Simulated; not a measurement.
# TbO2, PBE +U with spin-orbit coupling: a self-consistent calculation at fixed positions

Program: an electronic-structure code (development build), plane waves with its own PAW datasets. The cell is a known structure type with other elements put in, at an estimated volume, with no exact symmetry. It was generated, and needn't be a real material.

## Input

Lengths are in Å, energies in eV and positions fractional. Keys for the starting density, mixing and convergence are left out.

```yaml
crystal:
  lattice:
    - [0.0, 2.56204667, 2.56204667]
    - [2.56204667, 0.0, 2.56204667]
    - [2.56204667, 2.56204667, 0.0]
  atoms:
    - { symbol: Tb, position: [0.999239474, 0.011080121, 0.997383176] }
    - { symbol: O, position: [0.226803766, 0.244293756, 0.273214316] }
    - { symbol: O, position: [0.747859415, 0.762833985, 0.756243486] }
kpoints:
  mp_grid: { grid: [6, 6, 6], shift: [0.0, 0.0, 0.0] }
magnetization:
  noncollinear: true
  spin_orbit: true
scf:
  occupations: { method: fermi_dirac, width: 0.0963 }
hamiltonian:
  pseudopotentials: { kind: paw_fr }
  xc: pbe
  hubbard:
    projectors: all-electron-ortho-atomic
    sites: [{ species: Tb, l: f, u_eff: 2.73 }]
basis:
  ecutwfc: 420
```

## Result

- Free energy: -11086.9236 eV per cell, -3695.6412 eV per atom (its zero depends on the PAW datasets)
- Energy extrapolated to zero smearing: -11086.8690 eV per cell
- Valence electrons: 31
- k-points at the start of the run: 112
- Spin: spinor wavefunctions, with every site's spin moment under 0.01 μB

Electrons near each atom are the smooth valence density's integral over a sphere (radii in Å: Tb 1.40, O 0.95). The spheres may overlap, only waves up to 11 Å⁻¹ are summed, and the values aren't ionic charges.

| Atom | Electrons |
|---|---|
| Tb 1 | 17.26 |
| O 2 | 5.73 |
| O 3 | 5.72 |

Eigenvalues of the Hubbard occupation matrices (spin and orbital together):

- Tb 1 4f: 0.05 0.05 0.06 0.06 0.14 0.14 0.83 0.83 0.99 0.99 0.99 0.99 0.99 0.99

Long-wave Fourier components of the smooth valence density, as its integral over the cell times exp(-iG·r), in electrons:

| h k l | d, Å | Re | Im |
|---|---|---|---|
| 0 0 1 | 2.958 | 11.0 | 0.23 |
| 0 1 0 | 2.958 | 11.9 | -0.81 |
| 1 0 0 | 2.958 | 12.0 | 0.10 |
| 1 1 1 | 2.958 | 10.8 | -0.53 |
| 0 1 1 | 2.562 | 2.07 | 0.39 |
| 1 0 1 | 2.562 | 2.03 | 0.32 |
| 1 1 0 | 2.562 | 2.08 | -1.11 |
| 0 1 -1 | 1.812 | 11.7 | -0.19 |
| 1 0 -1 | 1.812 | 11.6 | 0.82 |
| 1 1 2 | 1.812 | 11.7 | -0.88 |
| 1 2 1 | 1.812 | 11.6 | -1.06 |
| 1 -1 0 | 1.812 | 11.7 | 1.01 |
| 2 1 1 | 1.812 | 11.7 | -0.05 |
| 0 1 2 | 1.545 | 5.02 | -0.22 |

A later search on this cell and these settings reached a state 1858 meV per atom lower, so the state above isn't the ground state. An open f shell has many self-consistent states, and a run often ends in a higher one.
